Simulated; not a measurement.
# DyAg2In, PBE with spin-orbit coupling: a self-consistent calculation at fixed positions

Program: an electronic-structure code (development build), plane waves with its own PAW datasets. The cell matches entry 1509789 of the Crystallography Open Database, at 1.040 times its volume per atom.

## Input

Lengths are in Å, energies in eV and positions fractional. Keys for the starting density, mixing and convergence are left out.

```yaml
crystal:
  lattice:
    - [0.0, 3.48045156, 3.48045156]
    - [3.48045156, 0.0, 3.48045156]
    - [3.48045156, 3.48045156, 0.0]
  atoms:
    - { symbol: Dy, position: [0.0, 0.0, 0.0], spin: 5, spin_axis: [-0.41983, -0.61445, 0.66798] }
    - { symbol: Ag, position: [0.25, 0.25, 0.25] }
    - { symbol: Ag, position: [0.75, 0.75, 0.75] }
    - { symbol: In, position: [0.5, 0.5, 0.5] }
kpoints:
  mp_grid: { grid: [5, 5, 5], shift: [0.0, 0.0, 0.0] }
magnetization:
  noncollinear: true
  spin_orbit: true
scf:
  occupations: { method: methfessel_paxton, width: 0.1921 }
hamiltonian:
  pseudopotentials: { kind: paw_fr }
  xc: pbe
basis:
  ecutwfc: 420
```

## Result

- Free energy: -31404.3170 eV per cell, -7851.0792 eV per atom (its zero depends on the PAW datasets)
- Energy extrapolated to zero smearing: -31404.3081 eV per cell
- Valence electrons: 71
- k-points at the start of the run: 63
- Spin: spinor wavefunctions
- Total spin moment of the cell: about (-0.3, -3.2, 3.3) μB

Electrons near each atom are the smooth valence density's integral over a sphere (radii in Å: Dy 1.40, Ag 1.40, In 1.40). The spheres may overlap, only waves up to 11 Å⁻¹ are summed, and the values aren't ionic charges. The spin moments are the program's own, under a smooth weight round each atom that overlaps its neighbours', so an atom can show some of a neighbour's spin and they needn't add up to the total.

| Atom | Electrons | Spin moment (x, y, z), μB |
|---|---|---|
| Dy 1 | 17.83 | -0.33, -3.04, 3.12 |
| Ag 2 | 18.11 | 0.00, -0.01, 0.01 |
| Ag 3 | 18.11 | 0.00, -0.01, 0.01 |
| In 4 | 11.48 | 0.00, 0.00, 0.00 |

Long-wave Fourier components of the smooth valence density, as its integral over the cell times exp(-iG·r), in electrons:

| h k l | d, Å | Re | Im |
|---|---|---|---|
| 0 1 0 | 4.019 | 5.59 | 0.00 |
| 1 0 0 | 4.019 | 5.59 | 0.00 |
| 0 0 1 | 4.019 | 5.59 | 0.00 |
| 1 1 1 | 4.019 | 5.59 | 0.00 |
| 1 1 0 | 3.481 | -5.45 | 0.00 |
| 0 1 1 | 3.481 | -5.45 | 0.00 |
| 1 0 1 | 3.481 | -5.45 | 0.00 |
| 1 2 1 | 2.461 | 38.1 | 0.00 |
| 1 -1 0 | 2.461 | 38.1 | 0.00 |
| 2 1 1 | 2.461 | 38.1 | 0.00 |
| 0 1 -1 | 2.461 | 38.1 | 0.00 |
| 1 0 -1 | 2.461 | 38.1 | 0.00 |
| 1 1 2 | 2.461 | 38.1 | 0.00 |
| 0 2 1 | 2.099 | 4.10 | 0.00 |

This state isn't known to be the ground state. An open f shell has many self-consistent states, and a run often ends in a higher one.
